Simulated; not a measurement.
# KF2S4P, r2SCAN: a self-consistent calculation at fixed positions

Program: an electronic-structure code (development build), plane waves with its own PAW datasets. The cell is a known structure type with other elements put in, at an estimated volume. It was generated, and needn't be a real material.

## Input

Lengths are in Å, energies in eV and positions fractional. Keys for the starting density, mixing and convergence are left out.

```yaml
crystal:
  lattice:
    - [-3.223632, 3.223632, 3.950189]
    - [3.223632, -3.223632, 3.950189]
    - [3.223632, 3.223632, -3.950189]
  atoms:
    - { symbol: K, position: [0.0, 0.0, 0.0] }
    - { symbol: F, position: [0.75, 0.25, 0.5] }
    - { symbol: F, position: [0.25, 0.75, 0.5] }
    - { symbol: S, position: [0.857, 0.459, 0.0] }
    - { symbol: S, position: [0.541, 0.541, 0.398] }
    - { symbol: S, position: [0.459, 0.857, 0.0] }
    - { symbol: S, position: [0.143, 0.143, 0.602] }
    - { symbol: P, position: [0.5, 0.5, 0.0] }
kpoints:
  mp_grid: { grid: [4, 4, 4], shift: [0.0, 0.0, 0.0] }
magnetization:
  spin_polarized: false
scf:
  occupations: { method: fermi_dirac }
  lower_state_search: "off"
hamiltonian:
  pseudopotentials: { kind: paw }
  xc: r2scan
basis:
  ecutwfc: 500
```

## Result

- Free energy: -7540.8845 eV per cell, -942.6106 eV per atom (its zero depends on the PAW datasets)
- Energy extrapolated to zero smearing: -7540.7892 eV per cell
- Valence electrons: 52
- k-points at the start of the run: 13
- Spin: not polarised

Electrons near each atom are the smooth valence density's integral over a sphere (radii in Å: K 1.40, F 0.96, S 1.32, P 1.39). The spheres may overlap, only waves up to 11 Å⁻¹ are summed, and the values aren't ionic charges.

| Atom | Electrons |
|---|---|
| K 1 | 7.88 |
| F 2 | 6.55 |
| F 3 | 6.55 |
| S 4 | 5.08 |
| S 5 | 5.08 |
| S 6 | 5.08 |
| S 7 | 5.08 |
| P 8 | 4.81 |

Long-wave Fourier components of the smooth valence density, as its integral over the cell times exp(-iG·r), in electrons:

| h k l | d, Å | Re | Im |
|---|---|---|---|
| 0 1 0 | 4.995 | 0.75 | 0.00 |
| 0 1 -1 | 4.995 | 0.75 | 0.00 |
| 1 0 0 | 4.995 | 0.75 | 0.00 |
| 1 0 -1 | 4.995 | 0.75 | 0.00 |
| 1 -1 0 | 4.559 | -1.36 | 0.00 |
| 0 0 1 | 4.559 | -1.36 | 0.00 |
| 1 1 -1 | 3.950 | -9.10 | 0.00 |
| 1 -1 -1 | 3.224 | 9.46 | 0.00 |
| 1 -1 1 | 3.224 | 9.46 | 0.00 |
| 0 2 -1 | 2.985 | 16.9 | 8.26 |
| 1 1 0 | 2.985 | 16.9 | -8.26 |
| 1 1 -2 | 2.985 | 16.9 | -8.26 |
| 2 0 -1 | 2.985 | 16.9 | 8.26 |
| 0 1 1 | 2.709 | 4.40 | 4.14 |

This state isn't known to be the ground state.
